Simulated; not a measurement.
# SbMn2Na3O6, PBE: a self-consistent calculation at fixed positions

Program: an electronic-structure code (development build), plane waves with its own PAW datasets. The cell is a known structure type with other elements put in, then strained and with its atoms displaced. It was generated, and needn't be a real material.

## Input

Lengths are in Å, energies in eV and positions fractional. Keys for the starting density, mixing and convergence are left out.

```yaml
crystal:
  lattice:
    - [2.76029, 4.61954, 0.02599]
    - [2.727889, -4.600817, -0.101937]
    - [1.911582, -0.0683, -5.60324]
  atoms:
    - { symbol: Sb, position: [0.05742, 0.029908, 0.953193] }
    - { symbol: Mn, position: [0.650891, 0.330944, 0.005278] }
    - { symbol: Mn, position: [0.319631, 0.651428, 0.026699] }
    - { symbol: Na, position: [0.435225, 0.476081, 0.479658] }
    - { symbol: Na, position: [0.821778, 0.175762, 0.4804] }
    - { symbol: Na, position: [0.139816, 0.847473, 0.474103] }
    - { symbol: O, position: [0.627933, 0.970872, 0.212745] }
    - { symbol: O, position: [0.982171, 0.346846, 0.821382] }
    - { symbol: O, position: [0.398549, 0.0566, 0.793245] }
    - { symbol: O, position: [0.97521, 0.629065, 0.238998] }
    - { symbol: O, position: [0.719614, 0.730936, 0.764451] }
    - { symbol: O, position: [0.235664, 0.252002, 0.244893] }
kpoints:
  mp_grid: { grid: [4, 4, 3], shift: [0.0, 0.5, 0.0] }
magnetization:
  spin_polarized: true
scf:
  occupations: { method: fermi_dirac, width: 0.0787 }
hamiltonian:
  pseudopotentials: { kind: paw }
  xc: pbe
basis:
  ecutwfc: 420
```

## Result

- Free energy: -22146.1640 eV per cell, -1845.5137 eV per atom (its zero depends on the PAW datasets)
- Energy extrapolated to zero smearing: -22146.1078 eV per cell
- Valence electrons: 108
- k-points at the start of the run: 24
- Spin: collinear
- Total spin moment of the cell: about 0.5 μB

Electrons near each atom are the smooth valence density's integral over a sphere (radii in Å: Sb 1.40, Mn 1.40, Na 1.40, O 0.95). The spheres may overlap, only waves up to 11 Å⁻¹ are summed, and the values aren't ionic charges. The spin moments are the program's own, from other spheres that don't overlap.

| Atom | Electrons | Spin moment, μB |
|---|---|---|
| Sb 1 | 13.54 | 0.01 |
| Mn 2 | 14.57 | -3.27 |
| Mn 3 | 14.35 | 3.66 |
| Na 4 | 8.51 | 0.00 |
| Na 5 | 8.61 | 0.00 |
| Na 6 | 8.75 | 0.00 |
| O 7 | 5.61 | 0.06 |
| O 8 | 5.73 | 0.04 |
| O 9 | 5.77 | -0.02 |
| O 10 | 5.65 | 0.04 |
| O 11 | 5.57 | 0.02 |
| O 12 | 5.67 | 0.03 |

Long-wave Fourier components of the smooth valence density, as its integral over the cell times exp(-iG·r), in electrons:

| h k l | d, Å | Re | Im |
|---|---|---|---|
| 0 0 1 | 5.575 | 20.3 | -3.12 |
| 1 -1 0 | 4.609 | -1.25 | -1.18 |
| 1 0 0 | 4.539 | 1.43 | -5.05 |
| 0 1 0 | 4.479 | 1.05 | -5.89 |
| 0 1 1 | 4.166 | -0.09 | 1.65 |
| 1 0 1 | 4.136 | -7.20 | -0.84 |
| 1 -1 -1 | 3.601 | -6.33 | -5.34 |
| 1 -1 1 | 3.505 | -1.61 | 2.28 |
| 1 0 -1 | 3.116 | 0.82 | -2.59 |
| 0 1 -1 | 3.065 | -3.70 | -5.74 |
| 0 0 2 | 2.787 | 21.6 | 9.52 |
| 0 1 2 | 2.776 | 0.70 | 1.63 |
| 1 0 2 | 2.745 | -1.72 | 2.86 |
| 1 1 1 | 2.720 | 16.5 | -7.67 |

This state isn't known to be the ground state.
